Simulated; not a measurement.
# B2Cu4Mg2Se8, r2SCAN +U: a self-consistent calculation at fixed positions

Program: an electronic-structure code (development build), plane waves with its own PAW datasets. The cell is a known structure type with other elements put in, at an estimated volume. It was generated, and needn't be a real material.

## Input

Lengths are in Å, energies in eV and positions fractional. Keys for the starting density, mixing and convergence are left out.

```yaml
crystal:
  lattice:
    - [7.871634, 0.0, 0.0]
    - [0.0, 6.727461, 0.0]
    - [0.0, 0.0, 6.440428]
  atoms:
    - { symbol: B, position: [0.0, 0.3233, 0.0018] }
    - { symbol: B, position: [0.5, 0.6767, 0.5018] }
    - { symbol: Cu, position: [0.25326, 0.17867, 0.4933] }
    - { symbol: Cu, position: [0.24674, 0.82133, 0.9933] }
    - { symbol: Cu, position: [0.74674, 0.17867, 0.4933] }
    - { symbol: Cu, position: [0.75326, 0.82133, 0.9933] }
    - { symbol: Mg, position: [0.0, 0.6538, 0.505] }
    - { symbol: Mg, position: [0.5, 0.3462, 0.005] }
    - { symbol: Se, position: [0.23096, 0.16073, 0.12308] }
    - { symbol: Se, position: [0.26904, 0.83927, 0.62308] }
    - { symbol: Se, position: [0.76904, 0.16073, 0.12308] }
    - { symbol: Se, position: [0.73096, 0.83927, 0.62308] }
    - { symbol: Se, position: [0.0, 0.30609, 0.65144] }
    - { symbol: Se, position: [0.5, 0.69391, 0.15144] }
    - { symbol: Se, position: [0.0, 0.64227, 0.1092] }
    - { symbol: Se, position: [0.5, 0.35773, 0.6092] }
kpoints:
  mp_grid: { grid: [3, 3, 3], shift: [0.5, 0.0, 0.5] }
magnetization:
  spin_polarized: false
scf:
  occupations: { method: fermi_dirac }
  lower_state_search: "off"
hamiltonian:
  pseudopotentials: { kind: paw }
  xc: r2scan
  hubbard:
    projectors: all-electron-ortho-atomic
    sites: [{ species: Cu, l: d, u_eff: 5.71 }]
basis:
  ecutwfc: 500
```

## Result

- Free energy: -74519.9435 eV per cell, -4657.4965 eV per atom (its zero depends on the PAW datasets)
- Energy extrapolated to zero smearing: -74519.8048 eV per cell
- Valence electrons: 230
- k-points at the start of the run: 8
- Spin: not polarised

Electrons near each atom are the smooth valence density's integral over a sphere (radii in Å: B 1.15, Cu 1.40, Mg 1.40, Se 1.40). The spheres may overlap, only waves up to 11 Å⁻¹ are summed, and the values aren't ionic charges.

| Atom | Electrons |
|---|---|
| B 1 | 2.40 |
| B 2 | 2.40 |
| Cu 3 | 18.66 |
| Cu 4 | 18.66 |
| Cu 5 | 18.66 |
| Cu 6 | 18.66 |
| Mg 7 | 9.03 |
| Mg 8 | 9.03 |
| Se 9 | 15.11 |
| Se 10 | 15.11 |
| Se 11 | 15.11 |
| Se 12 | 15.11 |
| Se 13 | 15.12 |
| Se 14 | 15.12 |
| Se 15 | 15.14 |
| Se 16 | 15.14 |

Eigenvalues of the Hubbard occupation matrices (for one spin):

- Cu 3 3d: 0.97 0.98 0.98 0.99 0.99
- Cu 4 3d: 0.97 0.98 0.98 0.99 0.99
- Cu 5 3d: 0.97 0.98 0.98 0.99 0.99
- Cu 6 3d: 0.97 0.98 0.98 0.99 0.99

Long-wave Fourier components of the smooth valence density, as its integral over the cell times exp(-iG·r), in electrons:

| h k l | d, Å | Re | Im |
|---|---|---|---|
| 0 1 0 | 6.728 | 21.3 | 0.00 |
| 1 1 0 | 5.114 | 0.00 | 1.38 |
| 1 -1 0 | 5.114 | 0.00 | -1.38 |
| 1 0 1 | 4.985 | -1.24 | 0.92 |
| 1 0 -1 | 4.985 | -1.24 | -0.92 |
| 0 1 1 | 4.652 | -1.00 | 41.7 |
| 0 1 -1 | 4.652 | 1.00 | 41.7 |
| 1 1 1 | 4.005 | 3.09 | 0.40 |
| 1 1 -1 | 4.005 | 3.09 | -0.40 |
| 1 -1 1 | 4.005 | 3.09 | 0.40 |
| 1 -1 -1 | 4.005 | 3.09 | -0.40 |
| 2 0 0 | 3.936 | -44.1 | 0.00 |
| 2 1 0 | 3.397 | -83.4 | 0.00 |
| 2 -1 0 | 3.397 | -83.4 | 0.00 |

This state isn't known to be the ground state.
